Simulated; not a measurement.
# Ni2ZnGa, PBE: a self-consistent calculation at fixed positions

Program: an electronic-structure code (development build), plane waves with its own PAW datasets. The cell is a known structure type with other elements put in, then strained and with its atoms displaced. It was generated, and needn't be a real material.

## Input

Lengths are in Å, energies in eV and positions fractional. Keys for the starting density, mixing and convergence are left out.

```yaml
crystal:
  lattice:
    - [0.00424, 2.977423, 2.974175]
    - [2.978389, 0.023932, 2.954483]
    - [3.036029, 3.015371, -0.033708]
  atoms:
    - { symbol: Ni, position: [0.242919, 0.2485, 0.255315] }
    - { symbol: Ni, position: [0.771484, 0.754217, 0.736881] }
    - { symbol: Zn, position: [0.488441, 0.492717, 0.516278] }
    - { symbol: Ga, position: [0.005886, 0.991827, 0.005648] }
kpoints:
  mp_grid: { grid: [5, 5, 5], shift: [0.5, 0.5, 0.0] }
magnetization:
  spin_polarized: false
scf:
  occupations: { method: fermi_dirac }
  lower_state_search: "off"
hamiltonian:
  pseudopotentials: { kind: paw }
  xc: pbe
basis:
  ecutwfc: 420
```

## Result

- Free energy: -18782.6116 eV per cell, -4695.6529 eV per atom (its zero depends on the PAW datasets)
- Energy extrapolated to zero smearing: -18782.5639 eV per cell
- Valence electrons: 61
- k-points at the start of the run: 63
- Spin: not polarised

Electrons near each atom are the smooth valence density's integral over a sphere (radii in Å: Ni 1.38, Zn 1.40, Ga 1.40). The spheres may overlap, only waves up to 11 Å⁻¹ are summed, and the values aren't ionic charges.

| Atom | Electrons |
|---|---|
| Ni 1 | 17.71 |
| Ni 2 | 17.71 |
| Zn 3 | 11.53 |
| Ga 4 | 12.27 |

Long-wave Fourier components of the smooth valence density, as its integral over the cell times exp(-iG·r), in electrons:

| h k l | d, Å | Re | Im |
|---|---|---|---|
| 0 0 1 | 3.502 | -0.97 | 0.54 |
| 1 1 1 | 3.450 | -0.77 | -0.31 |
| 1 0 0 | 3.444 | 3.31 | -1.14 |
| 0 1 0 | 3.414 | 1.19 | 0.08 |
| 0 1 1 | 3.004 | -9.76 | -0.77 |
| 1 0 1 | 2.984 | -9.75 | -0.35 |
| 1 1 0 | 2.981 | -9.60 | 2.60 |
| 1 1 2 | 2.139 | 36.0 | -1.09 |
| 1 0 -1 | 2.135 | 35.6 | -0.37 |
| 0 1 -1 | 2.114 | 35.6 | 0.88 |
| 2 1 1 | 2.104 | 35.3 | -1.44 |
| 1 2 1 | 2.097 | 35.4 | -0.20 |
| 1 -1 0 | 2.096 | 35.4 | -1.25 |
| 0 1 2 | 1.829 | 2.51 | 0.89 |

This state isn't known to be the ground state.
